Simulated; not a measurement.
# CuBr2, PBE: a self-consistent calculation at fixed positions

Program: an electronic-structure code (development build), plane waves with its own PAW datasets. The cell is a crystal's, with a point defect. It was generated, and needn't be a real material.

## Input

Lengths are in Å, energies in eV and positions fractional. Keys for the starting density, mixing and convergence are left out.

```yaml
crystal:
  lattice:
    - [-2.817855, -0.021309, 2.79981]
    - [2.795217, 0.017176, 2.777171]
    - [0.038485, 5.666083, -0.004133]
  atoms:
    - { symbol: Cu, position: [0.50277, 0.522911, 0.500473] }
    - { symbol: Br, position: [0.009876, 0.533831, 0.2387] }
    - { symbol: Br, position: [0.501869, 0.984456, 0.733241] }
kpoints:
  mp_grid: { grid: [5, 5, 3], shift: [0.5, 0.5, 0.5] }
magnetization:
  spin_polarized: false
scf:
  occupations: { method: fermi_dirac }
  lower_state_search: "off"
hamiltonian:
  pseudopotentials: { kind: paw }
  xc: pbe
basis:
  ecutwfc: 420
```

## Result

- Free energy: -12192.2718 eV per cell, -4064.0906 eV per atom (its zero depends on the PAW datasets)
- Energy extrapolated to zero smearing: -12192.1990 eV per cell
- Valence electrons: 33
- k-points at the start of the run: 38
- Spin: not polarised

Electrons near each atom are the smooth valence density's integral over a sphere (radii in Å: Cu 1.40, Br 1.40). The spheres may overlap, only waves up to 11 Å⁻¹ are summed, and the values aren't ionic charges.

| Atom | Electrons |
|---|---|
| Cu 1 | 18.43 |
| Br 2 | 6.02 |
| Br 3 | 6.09 |

Long-wave Fourier components of the smooth valence density, as the integral over the cell of the density times exp(-iG·r), in electrons:

| h k l | d, Å | Re | Im |
|---|---|---|---|
| 0 0 1 | 5.666 | -17.5 | 0.02 |
| 1 0 0 | 3.972 | -15.9 | 0.06 |
| 0 1 0 | 3.940 | -15.7 | 3.59 |
| 1 0 -1 | 3.269 | 15.8 | 6.28 |
| 0 1 1 | 3.248 | 14.6 | 4.16 |
| 1 0 1 | 3.236 | 15.3 | -6.73 |
| 0 1 -1 | 3.222 | 13.9 | -8.38 |
| 0 0 2 | 2.833 | 9.18 | -0.98 |
| 1 -1 0 | 2.806 | 9.06 | 1.71 |
| 1 1 0 | 2.788 | 9.07 | -1.82 |
| 1 -1 -1 | 2.529 | -12.6 | -1.78 |
| 1 1 -1 | 2.503 | -13.6 | 2.20 |
| 1 -1 1 | 2.501 | -13.5 | -1.69 |
| 1 1 1 | 2.501 | -12.3 | 2.17 |

This state isn't known to be the ground state.
